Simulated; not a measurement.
# Ti2F4Li6P2, r2SCAN: a self-consistent calculation at fixed positions

Program: an electronic-structure code (development build), plane waves with its own PAW datasets. The cell is a stack of two films. It was generated, and needn't be a real material.

## Input

Lengths are in Å, energies in eV and positions fractional. Keys for the starting density, mixing and convergence are left out.

```yaml
crystal:
  lattice:
    - [3.968919, -0.01058, -0.02523]
    - [-1.993623, 3.511387, 0.03411]
    - [-0.093157, 0.091646, 14.567182]
  atoms:
    - { symbol: Ti, position: [0.010716, 0.741964, 0.081551] }
    - { symbol: Ti, position: [0.686843, 0.147813, 0.259987] }
    - { symbol: F, position: [0.665151, 0.076927, 0.12936] }
    - { symbol: F, position: [0.342592, 0.454348, 0.304046] }
    - { symbol: F, position: [0.343083, 0.490271, 0.043928] }
    - { symbol: F, position: [0.028019, 0.814555, 0.223339] }
    - { symbol: Li, position: [0.658517, 0.620658, 0.533207] }
    - { symbol: Li, position: [0.622262, 0.579067, 0.830295] }
    - { symbol: Li, position: [0.945252, 0.209202, 0.726418] }
    - { symbol: Li, position: [0.305801, 0.956599, 0.419357] }
    - { symbol: Li, position: [0.97958, 0.255212, 0.928226] }
    - { symbol: Li, position: [0.296623, 0.870533, 0.632093] }
    - { symbol: P, position: [0.957696, 0.247506, 0.525404] }
    - { symbol: P, position: [0.304993, 0.882881, 0.827365] }
kpoints:
  mp_grid: { grid: [5, 5, 2], shift: [0.5, 0.0, 0.0] }
magnetization:
  spin_polarized: false
scf:
  occupations: { method: fermi_dirac }
  lower_state_search: "off"
hamiltonian:
  pseudopotentials: { kind: paw }
  xc: r2scan
basis:
  ecutwfc: 500
```

## Result

- Free energy: -11004.3756 eV per cell, -786.0268 eV per atom (its zero depends on the PAW datasets)
- Energy extrapolated to zero smearing: -11004.1953 eV per cell
- Valence electrons: 80
- k-points at the start of the run: 26
- Spin: not polarised

Electrons near each atom are the smooth valence density's integral over a sphere (radii in Å: Ti 1.40, F 0.96, Li 1.40, P 1.39). The spheres may overlap, only waves up to 11 Å⁻¹ are summed, and the values aren't ionic charges.

| Atom | Electrons |
|---|---|
| Ti 1 | 10.64 |
| Ti 2 | 10.74 |
| F 3 | 6.78 |
| F 4 | 6.70 |
| F 5 | 6.73 |
| F 6 | 6.75 |
| Li 7 | 3.24 |
| Li 8 | 3.28 |
| Li 9 | 2.64 |
| Li 10 | 2.56 |
| Li 11 | 2.72 |
| Li 12 | 2.63 |
| P 13 | 4.50 |
| P 14 | 4.53 |

Long-wave Fourier components of the smooth valence density, as its integral over the cell times exp(-iG·r), in electrons:

| h k l | d, Å | Re | Im |
|---|---|---|---|
| 0 0 1 | 14.566 | 13.4 | -24.5 |
| 0 0 2 | 7.283 | -8.26 | -11.6 |
| 0 0 3 | 4.855 | -4.24 | 1.81 |
| 0 0 4 | 3.641 | 6.90 | -18.5 |
| 0 1 0 | 3.506 | 2.75 | 1.84 |
| 1 -1 0 | 3.462 | -6.67 | 1.55 |
| 1 0 0 | 3.446 | 2.79 | -0.39 |
| 0 1 1 | 3.418 | -2.89 | 2.54 |
| 0 1 -1 | 3.399 | -0.82 | 9.18 |
| 1 -1 -1 | 3.381 | 1.13 | -6.03 |
| 1 0 -1 | 3.357 | 0.53 | -0.67 |
| 1 -1 1 | 3.355 | -3.25 | 2.67 |
| 1 0 1 | 3.350 | 7.86 | 0.06 |
| 0 1 2 | 3.174 | -1.51 | 0.10 |

This state isn't known to be the ground state.
